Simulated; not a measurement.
# Ti6Si2C4, PBE: a self-consistent calculation at fixed positions

Program: an electronic-structure code (development build), plane waves with its own PAW datasets. The cell matches entry 9009647 of the Crystallography Open Database, at 1.000 times its volume per atom.

## Input

Lengths are in Å, energies in eV and positions fractional. Keys for the starting density, mixing and convergence are left out.

```yaml
crystal:
  lattice:
    - [1.528847, 2.648038, 0.0]
    - [-1.528847, 2.648038, 0.0]
    - [0.0, 0.0, 17.624615]
  atoms:
    - { symbol: Ti, position: [0.0, 0.0, 0.0] }
    - { symbol: Ti, position: [0.0, 0.0, 0.5] }
    - { symbol: Ti, position: [0.66667, 0.66666, 0.1355] }
    - { symbol: Ti, position: [0.33334, 0.33333, 0.6355] }
    - { symbol: Ti, position: [0.66667, 0.66666, 0.3645] }
    - { symbol: Ti, position: [0.33333, 0.33333, 0.8645] }
    - { symbol: Si, position: [0.0, 0.0, 0.25] }
    - { symbol: Si, position: [0.0, 0.0, 0.75] }
    - { symbol: C, position: [0.33333, 0.33334, 0.0722] }
    - { symbol: C, position: [0.66666, 0.66667, 0.5722] }
    - { symbol: C, position: [0.33333, 0.33334, 0.4278] }
    - { symbol: C, position: [0.66667, 0.66667, 0.9278] }
kpoints:
  mp_grid: { grid: [7, 7, 1], shift: [0.0, 0.0, 0.0] }
magnetization:
  spin_polarized: false
scf:
  occupations: { method: fermi_dirac }
  lower_state_search: "off"
hamiltonian:
  pseudopotentials: { kind: paw }
  xc: pbe
basis:
  ecutwfc: 420
```

## Result

- Free energy: -17283.4985 eV per cell, -1440.2915 eV per atom (its zero depends on the PAW datasets)
- Energy extrapolated to zero smearing: -17283.4311 eV per cell
- Valence electrons: 96
- k-points at the start of the run: 8
- Spin: not polarised

Electrons near each atom are the smooth valence density's integral over a sphere (radii in Å: Ti 1.40, Si 1.40, C 1.06). The spheres may overlap, only waves up to 11 Å⁻¹ are summed, and the values aren't ionic charges.

| Atom | Electrons |
|---|---|
| Ti 1 | 11.54 |
| Ti 2 | 11.54 |
| Ti 3 | 11.43 |
| Ti 4 | 11.43 |
| Ti 5 | 11.43 |
| Ti 6 | 11.43 |
| Si 7 | 3.37 |
| Si 8 | 3.37 |
| C 9 | 4.00 |
| C 10 | 4.00 |
| C 11 | 4.00 |
| C 12 | 4.00 |

Long-wave Fourier components of the smooth valence density, as its integral over the cell times exp(-iG·r), in electrons:

| h k l | d, Å | Re | Im |
|---|---|---|---|
| 0 0 2 | 8.812 | 18.9 | 0.00 |
| 0 0 4 | 4.406 | -16.0 | 0.00 |
| 0 0 6 | 2.937 | 14.7 | 0.00 |
| 1 1 0 | 2.648 | -2.74 | 0.00 |
| 0 1 0 | 2.648 | -2.74 | 0.00 |
| 1 0 0 | 2.648 | -2.74 | 0.00 |
| 1 1 1 | 2.619 | -13.7 | 0.00 |
| 1 1 -1 | 2.619 | 13.7 | 0.00 |
| 0 1 1 | 2.619 | 13.7 | 0.00 |
| 0 1 -1 | 2.619 | -13.7 | 0.00 |
| 1 0 1 | 2.619 | 13.7 | 0.00 |
| 1 0 -1 | 2.619 | -13.7 | 0.00 |
| 1 1 2 | 2.536 | 10.6 | 0.00 |
| 1 1 -2 | 2.536 | 10.6 | 0.00 |

This state isn't known to be the ground state.
